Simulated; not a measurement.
# Sn6Pt4, r2SCAN: a self-consistent calculation at fixed positions

Program: an electronic-structure code (development build), plane waves with its own PAW datasets. The cell matches entry 1522860 of the Crystallography Open Database, at 0.997 times its volume per atom.

## Input

Lengths are in Å, energies in eV and positions fractional. Keys for the starting density, mixing and convergence are left out.

```yaml
crystal:
  lattice:
    - [4.32965045, 0.0, 0.0]
    - [-2.16482523, 3.74958318, 0.0]
    - [0.0, 0.0, 12.9469935]
  atoms:
    - { symbol: Sn, position: [0.0, 0.0, 0.25] }
    - { symbol: Sn, position: [0.0, 0.0, 0.75] }
    - { symbol: Pt, position: [0.3333, 0.6667, 0.143] }
    - { symbol: Pt, position: [0.6666, 0.3333, 0.643] }
    - { symbol: Pt, position: [0.3333, 0.6667, 0.357] }
    - { symbol: Pt, position: [0.6667, 0.3334, 0.857] }
    - { symbol: Sn, position: [0.3333, 0.6667, 0.93] }
    - { symbol: Sn, position: [0.6666, 0.3333, 0.43] }
    - { symbol: Sn, position: [0.3333, 0.6667, 0.57] }
    - { symbol: Sn, position: [0.6667, 0.3334, 0.07] }
kpoints:
  mp_grid: { grid: [5, 5, 2], shift: [0.0, 0.0, 0.0] }
magnetization:
  spin_polarized: false
scf:
  occupations: { method: fermi_dirac }
  lower_state_search: "off"
hamiltonian:
  pseudopotentials: { kind: paw }
  xc: r2scan
basis:
  ecutwfc: 500
```

## Result

- Free energy: -86384.0544 eV per cell, -8638.4054 eV per atom (its zero depends on the PAW datasets)
- Energy extrapolated to zero smearing: -86383.9876 eV per cell
- Valence electrons: 156
- k-points at the start of the run: 18
- Spin: not polarised

Electrons near each atom are the smooth valence density's integral over a sphere (radii in Å: Sn 1.40, Pt 1.40). The spheres may overlap, only waves up to 11 Å⁻¹ are summed, and the values aren't ionic charges.

| Atom | Electrons |
|---|---|
| Sn 1 | 12.23 |
| Sn 2 | 12.23 |
| Pt 3 | 17.20 |
| Pt 4 | 17.20 |
| Pt 5 | 17.20 |
| Pt 6 | 17.20 |
| Sn 7 | 12.38 |
| Sn 8 | 12.38 |
| Sn 9 | 12.38 |
| Sn 10 | 12.38 |

Long-wave Fourier components of the smooth valence density, as its integral over the cell times exp(-iG·r), in electrons:

| h k l | d, Å | Re | Im |
|---|---|---|---|
| 0 0 2 | 6.473 | -7.72 | 0.00 |
| 1 -1 0 | 3.750 | -25.9 | -0.01 |
| 0 1 0 | 3.750 | -25.9 | 0.01 |
| 1 0 0 | 3.750 | -25.9 | -0.01 |
| 1 -1 1 | 3.602 | 20.4 | 0.01 |
| 1 -1 -1 | 3.602 | -20.4 | -0.01 |
| 0 1 1 | 3.602 | 20.4 | 0.00 |
| 0 1 -1 | 3.602 | -20.4 | 0.01 |
| 1 0 1 | 3.602 | -20.4 | 0.00 |
| 1 0 -1 | 3.602 | 20.4 | 0.01 |
| 1 -1 2 | 3.245 | -23.2 | 0.00 |
| 1 -1 -2 | 3.245 | -23.2 | 0.00 |
| 0 1 2 | 3.245 | -23.2 | 0.00 |
| 0 1 -2 | 3.245 | -23.2 | 0.00 |

This state isn't known to be the ground state.
